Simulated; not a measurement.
# Au11PdPr2, r2SCAN: a self-consistent calculation at fixed positions

Program: an electronic-structure code (development build), plane waves with its own PAW datasets. The cell is a crystal's, with a point defect. It was generated, and needn't be a real material.

## Input

Lengths are in Å, energies in eV and positions fractional. Keys for the starting density, mixing and convergence are left out.

```yaml
crystal:
  lattice:
    - [3.884168, 3.864913, 0.013727]
    - [3.85096, -3.831619, 0.006787]
    - [1.592976, -0.001044, -8.897494]
  atoms:
    - { symbol: Au, position: [0.853975, 0.987187, 0.639305] }
    - { symbol: Au, position: [0.017877, 0.175091, 0.866138] }
    - { symbol: Au, position: [0.181496, 0.051799, 0.346629] }
    - { symbol: Pd, position: [0.97605, 0.831349, 0.124988] }
    - { symbol: Au, position: [0.552308, 0.171146, 0.871948] }
    - { symbol: Au, position: [0.832545, 0.41942, 0.603163] }
    - { symbol: Au, position: [0.466492, 0.837269, 0.114684] }
    - { symbol: Au, position: [0.182926, 0.498744, 0.374112] }
    - { symbol: Pr, position: [0.315992, 0.645608, 0.725275] }
    - { symbol: Pr, position: [0.647913, 0.326062, 0.257777] }
    - { symbol: Au, position: [0.42074, 0.234218, 0.593883] }
    - { symbol: Au, position: [0.76497, 0.623711, 0.90381] }
    - { symbol: Au, position: [0.596245, 0.803805, 0.427047] }
    - { symbol: Au, position: [0.237552, 0.368333, 0.072638] }
kpoints:
  mp_grid: { grid: [4, 4, 2], shift: [0.5, 0.0, 0.0] }
magnetization:
  spin_polarized: false
scf:
  occupations: { method: cold, width: 0.0162 }
hamiltonian:
  pseudopotentials: { kind: paw }
  xc: r2scan
basis:
  ecutwfc: 500
```

## Result

- Free energy: -165681.4843 eV per cell, -11834.3917 eV per atom (its zero depends on the PAW datasets)
- Energy extrapolated to zero smearing: -165681.4843 eV per cell
- Valence electrons: 253
- k-points at the start of the run: 16
- Spin: not polarised

Electrons near each atom are the smooth valence density's integral over a sphere (radii in Å: Au 1.40, Pd 1.40, Pr 1.40). The spheres may overlap, only waves up to 11 Å⁻¹ are summed, and the values aren't ionic charges.

| Atom | Electrons |
|---|---|
| Au 1 | 18.15 |
| Au 2 | 18.05 |
| Au 3 | 18.04 |
| Pd 4 | 17.26 |
| Au 5 | 18.11 |
| Au 6 | 18.25 |
| Au 7 | 17.98 |
| Au 8 | 18.08 |
| Pr 9 | 10.44 |
| Pr 10 | 10.41 |
| Au 11 | 18.16 |
| Au 12 | 17.92 |
| Au 13 | 17.94 |
| Au 14 | 17.97 |

Long-wave Fourier components of the smooth valence density, as its integral over the cell times exp(-iG·r), in electrons:

| h k l | d, Å | Re | Im |
|---|---|---|---|
| 0 0 1 | 8.902 | -1.12 | 3.64 |
| 1 0 0 | 5.438 | -2.79 | 0.13 |
| 0 1 0 | 5.390 | 6.41 | -15.4 |
| 1 0 1 | 4.917 | -30.0 | 1.51 |
| 0 1 1 | 4.888 | 27.9 | 4.64 |
| 0 0 2 | 4.451 | 8.71 | -1.26 |
| 1 0 -1 | 4.406 | 38.4 | -3.64 |
| 0 1 -1 | 4.377 | -25.0 | 7.84 |
| 1 -1 0 | 3.848 | 18.5 | 7.13 |
| 1 1 0 | 3.809 | -20.6 | 2.90 |
| 1 1 1 | 3.745 | -7.69 | 9.73 |
| 1 0 2 | 3.672 | -3.52 | 4.43 |
| 0 1 2 | 3.663 | 0.50 | 0.90 |
| 1 -1 -1 | 3.534 | 1.83 | -1.40 |

This state isn't known to be the ground state.
